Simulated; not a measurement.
# YbBiAu, PBE: a self-consistent calculation at fixed positions

Program: an electronic-structure code (development build), plane waves with its own PAW datasets. The cell is strained, with displaced atoms. It was generated, and needn't be a real material.

## Input

Lengths are in Å, energies in eV and positions fractional. Keys for the starting density, mixing and convergence are left out.

```yaml
crystal:
  lattice:
    - [0.031421, 3.44371, 3.466462]
    - [3.419964, 0.018459, 3.479424]
    - [3.445247, 3.481956, -0.006825]
  atoms:
    - { symbol: Yb, position: [0.23717, 0.228083, 0.269083] }
    - { symbol: Bi, position: [0.516582, 0.483418, 0.496094] }
    - { symbol: Au, position: [0.001498, 0.990985, 0.991362] }
kpoints:
  mp_grid: { grid: [5, 5, 5], shift: [0.0, 0.0, 0.0] }
magnetization:
  spin_polarized: false
scf:
  occupations: { method: fermi_dirac }
  lower_state_search: "off"
hamiltonian:
  pseudopotentials: { kind: paw }
  xc: pbe
basis:
  ecutwfc: 420
```

## Result

- Free energy: -39341.6803 eV per cell, -13113.8934 eV per atom (its zero depends on the PAW datasets)
- Energy extrapolated to zero smearing: -39341.6096 eV per cell
- Valence electrons: 58
- k-points at the start of the run: 63
- Spin: not polarised

Electrons near each atom are the smooth valence density's integral over a sphere (radii in Å: Yb 1.40, Bi 1.40, Au 1.40). The spheres may overlap, only waves up to 11 Å⁻¹ are summed, and the values aren't ionic charges.

| Atom | Electrons |
|---|---|
| Yb 1 | 22.17 |
| Bi 2 | 12.97 |
| Au 3 | 17.79 |

Long-wave Fourier components of the smooth valence density, as its integral over the cell times exp(-iG·r), in electrons:

| h k l | d, Å | Re | Im |
|---|---|---|---|
| 0 0 1 | 4.009 | 1.84 | -18.2 |
| 1 1 1 | 3.999 | 2.20 | 20.0 |
| 0 1 0 | 3.970 | 6.75 | -18.9 |
| 1 0 0 | 3.950 | 5.71 | -17.8 |
| 1 1 0 | 3.476 | 4.90 | -3.25 |
| 1 0 1 | 3.453 | 4.41 | 0.57 |
| 0 1 1 | 3.417 | 4.20 | 2.29 |
| 0 1 -1 | 2.457 | 29.5 | 4.16 |
| 1 1 2 | 2.449 | 29.8 | 1.46 |
| 2 1 1 | 2.443 | 29.5 | 2.93 |
| 1 2 1 | 2.439 | 29.2 | 5.60 |
| 1 0 -1 | 2.434 | 29.3 | 1.46 |
| 1 -1 0 | 2.409 | 29.1 | -2.64 |
| 1 1 -1 | 2.097 | 7.03 | -11.7 |

This state isn't known to be the ground state.
